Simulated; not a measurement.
# Se4Y4F4, PBE: a self-consistent calculation at fixed positions

Program: an electronic-structure code (development build), plane waves with its own PAW datasets. The cell is a slab in vacuum. It was generated, and needn't be a real material.

## Input

Lengths are in Å, energies in eV and positions fractional. Keys for the starting density, mixing and convergence are left out.

```yaml
crystal:
  lattice:
    - [9.833933, 0.0, 0.0]
    - [-0.14934, -3.970271, 0.0]
    - [0.0, 0.0, 16.632013]
  atoms:
    - { symbol: Se, position: [0.434228, 0.198157, 0.197281] }
    - { symbol: Se, position: [0.572065, 0.776255, 0.037474] }
    - { symbol: Se, position: [0.898827, 0.192248, 0.232738] }
    - { symbol: Se, position: [0.075162, 0.770929, 0.019757] }
    - { symbol: "Y", position: [0.181867, 0.220175, 0.126955] }
    - { symbol: "Y", position: [0.834218, 0.688159, 0.119241] }
    - { symbol: "Y", position: [0.660178, 0.126965, 0.29578] }
    - { symbol: "Y", position: [0.329478, 0.673914, 0.3284] }
    - { symbol: F, position: [0.477721, 0.728682, 0.145095] }
    - { symbol: F, position: [0.54471, 0.171382, 0.076768] }
    - { symbol: F, position: [0.983991, 0.698227, 0.265617] }
    - { symbol: F, position: [0.035879, 0.165765, 0.322345] }
kpoints:
  mp_grid: { grid: [2, 5, 1], shift: [0.0, 0.5, 0.0] }
magnetization:
  spin_polarized: false
scf:
  occupations: { method: fermi_dirac }
  lower_state_search: "off"
hamiltonian:
  pseudopotentials: { kind: paw }
  xc: pbe
basis:
  ecutwfc: 420
```

## Result

- Free energy: -40501.6910 eV per cell, -3375.1409 eV per atom (its zero depends on the PAW datasets)
- Energy extrapolated to zero smearing: -40501.5509 eV per cell
- Valence electrons: 136
- k-points at the start of the run: 6
- Spin: not polarised

Electrons near each atom are the smooth valence density's integral over a sphere (radii in Å: Se 1.40, Y 1.40, F 0.96). The spheres may overlap, only waves up to 11 Å⁻¹ are summed, and the values aren't ionic charges.

| Atom | Electrons |
|---|---|
| Se 1 | 15.13 |
| Se 2 | 15.50 |
| Se 3 | 15.25 |
| Se 4 | 15.01 |
| Y 5 | 8.77 |
| Y 6 | 8.81 |
| Y 7 | 8.86 |
| Y 8 | 8.67 |
| F 9 | 6.73 |
| F 10 | 6.79 |
| F 11 | 6.66 |
| F 12 | 6.65 |

Long-wave Fourier components of the smooth valence density, as the integral over the cell of the density times exp(-iG·r), in electrons:

| h k l | d, Å | Re | Im |
|---|---|---|---|
| 0 0 1 | 16.632 | 51.7 | -92.5 |
| 1 0 0 | 9.827 | -2.47 | 2.07 |
| 1 0 1 | 8.460 | -3.26 | 2.83 |
| 1 0 -1 | 8.460 | -9.56 | 0.97 |
| 0 0 2 | 8.316 | -20.5 | -34.4 |
| 1 0 2 | 6.348 | -2.51 | 7.74 |
| 1 0 -2 | 6.348 | -8.95 | -16.4 |
| 0 0 3 | 5.544 | 14.0 | -0.17 |
| 2 0 0 | 4.913 | 37.2 | -1.40 |
| 1 0 3 | 4.829 | 5.10 | 13.8 |
| 1 0 -3 | 4.829 | 15.5 | -14.8 |
| 2 0 1 | 4.712 | 37.3 | -39.0 |
| 2 0 -1 | 4.712 | 4.37 | 3.93 |
| 2 0 2 | 4.230 | 2.30 | -50.5 |

This state isn't known to be the ground state.
